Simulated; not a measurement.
# Ti2Al2, PBE: a self-consistent calculation at fixed positions

Program: an electronic-structure code (development build), plane waves with its own PAW datasets. The cell is a crystal's, with a point defect. It was generated, and needn't be a real material.

## Input

Lengths are in Å, energies in eV and positions fractional. Keys for the starting density, mixing and convergence are left out.

```yaml
crystal:
  lattice:
    - [5.662086, -0.027367, 0.011992]
    - [-0.013684, 2.821705, -0.013355]
    - [0.008578, -0.019107, 4.032096]
  atoms:
    - { symbol: Ti, position: [0.985613, 0.051192, 0.020182] }
    - { symbol: Al, position: [0.518561, 0.030031, 0.899799] }
    - { symbol: Ti, position: [0.283145, 0.54179, 0.462571] }
    - { symbol: Al, position: [0.756244, 0.512204, 0.589622] }
kpoints:
  mp_grid: { grid: [3, 6, 5], shift: [0.5, 0.5, 0.0] }
magnetization:
  spin_polarized: false
scf:
  occupations: { method: fermi_dirac }
  lower_state_search: "off"
hamiltonian:
  pseudopotentials: { kind: paw }
  xc: pbe
basis:
  ecutwfc: 420
```

## Result

- Free energy: -6073.5871 eV per cell, -1518.3968 eV per atom (its zero depends on the PAW datasets)
- Energy extrapolated to zero smearing: -6073.5218 eV per cell
- Valence electrons: 30
- k-points at the start of the run: 45
- Spin: not polarised

Electrons near each atom are the smooth valence density's integral over a sphere (radii in Å: Ti 1.40, Al 1.40). The spheres may overlap, only waves up to 11 Å⁻¹ are summed, and the values aren't ionic charges.

| Atom | Electrons |
|---|---|
| Ti 1 | 11.01 |
| Al 2 | 2.56 |
| Ti 3 | 10.99 |
| Al 4 | 2.58 |

Long-wave Fourier components of the smooth valence density, as its integral over the cell times exp(-iG·r), in electrons:

| h k l | d, Å | Re | Im |
|---|---|---|---|
| 1 0 0 | 5.662 | 6.22 | -6.91 |
| 0 0 1 | 4.032 | 0.12 | -1.63 |
| 1 0 1 | 3.291 | 6.51 | 6.55 |
| 1 0 -1 | 3.278 | 10.9 | 8.70 |
| 2 0 0 | 2.831 | 0.47 | 3.96 |
| 0 1 0 | 2.821 | -0.12 | -0.45 |
| 1 -1 0 | 2.535 | 5.18 | 8.52 |
| 1 1 0 | 2.516 | 8.65 | 3.98 |
| 0 1 -1 | 2.322 | 10.6 | -3.82 |
| 2 0 1 | 2.321 | 11.3 | -0.72 |
| 2 0 -1 | 2.312 | 9.99 | -1.73 |
| 0 1 1 | 2.301 | 10.7 | -2.60 |
| 1 -1 1 | 2.156 | 6.49 | -3.55 |
| 1 1 -1 | 2.141 | 1.90 | -4.67 |

This state isn't known to be the ground state.
